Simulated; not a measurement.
# InMg2, a composed functional: a self-consistent calculation at fixed positions

Program: an electronic-structure code (development build), plane waves with its own PAW datasets. The cell is a known structure type with other elements put in, then strained and with its atoms displaced. It was generated, and needn't be a real material.

## Input

Lengths are in Å, energies in eV and positions fractional. Keys for the starting density, mixing and convergence are left out.

```yaml
crystal:
  lattice:
    - [-0.001161, 3.283503, 3.244499]
    - [3.221884, -0.063677, 3.307015]
    - [3.216251, 3.340385, -0.058044]
  atoms:
    - { symbol: In, position: [0.03608, 0.940829, 0.026715] }
    - { symbol: Mg, position: [0.266838, 0.177996, 0.313705] }
    - { symbol: Mg, position: [0.733629, 0.756527, 0.767769] }
kpoints:
  mp_grid: { grid: [5, 5, 5], shift: [0.5, 0.5, 0.5] }
magnetization:
  spin_polarized: false
scf:
  occupations: { method: fermi_dirac }
  lower_state_search: "off"
hamiltonian:
  pseudopotentials: { kind: paw }
  xc: { exchange: { slater: 0.64, rpbe: 0.36 }, correlation: pbe }
basis:
  ecutwfc: 420
```

## Result

- Free energy: -9280.4344 eV per cell, -3093.4781 eV per atom (its zero depends on the PAW datasets)
- Energy extrapolated to zero smearing: -9280.4168 eV per cell
- Valence electrons: 33
- k-points at the start of the run: 63
- Spin: not polarised

Electrons near each atom are the smooth valence density's integral over a sphere (radii in Å: In 1.40, Mg 1.40). The spheres may overlap, only waves up to 11 Å⁻¹ are summed, and the values aren't ionic charges.

| Atom | Electrons |
|---|---|
| In 1 | 11.69 |
| Mg 2 | 8.96 |
| Mg 3 | 8.98 |

Long-wave Fourier components of the smooth valence density, as the integral over the cell of the density times exp(-iG·r), in electrons:

| h k l | d, Å | Re | Im |
|---|---|---|---|
| 0 1 0 | 3.846 | 12.3 | 4.11 |
| 0 0 1 | 3.837 | 6.79 | -0.94 |
| 1 0 0 | 3.752 | 7.09 | -2.03 |
| 1 1 1 | 3.751 | 8.97 | -0.20 |
| 1 0 1 | 3.342 | -6.20 | 0.46 |
| 1 1 0 | 3.303 | -6.13 | -1.77 |
| 0 1 1 | 3.220 | -6.58 | 2.37 |
| 0 1 -1 | 2.393 | 15.6 | 8.26 |
| 1 -1 0 | 2.321 | 16.2 | -5.64 |
| 1 1 2 | 2.316 | 17.3 | -4.80 |
| 2 1 1 | 2.308 | 17.8 | -2.05 |
| 1 2 1 | 2.307 | 17.3 | 3.80 |
| 1 0 -1 | 2.304 | 17.6 | 2.79 |
| 1 -1 1 | 2.028 | -1.55 | -0.82 |

This state isn't known to be the ground state.
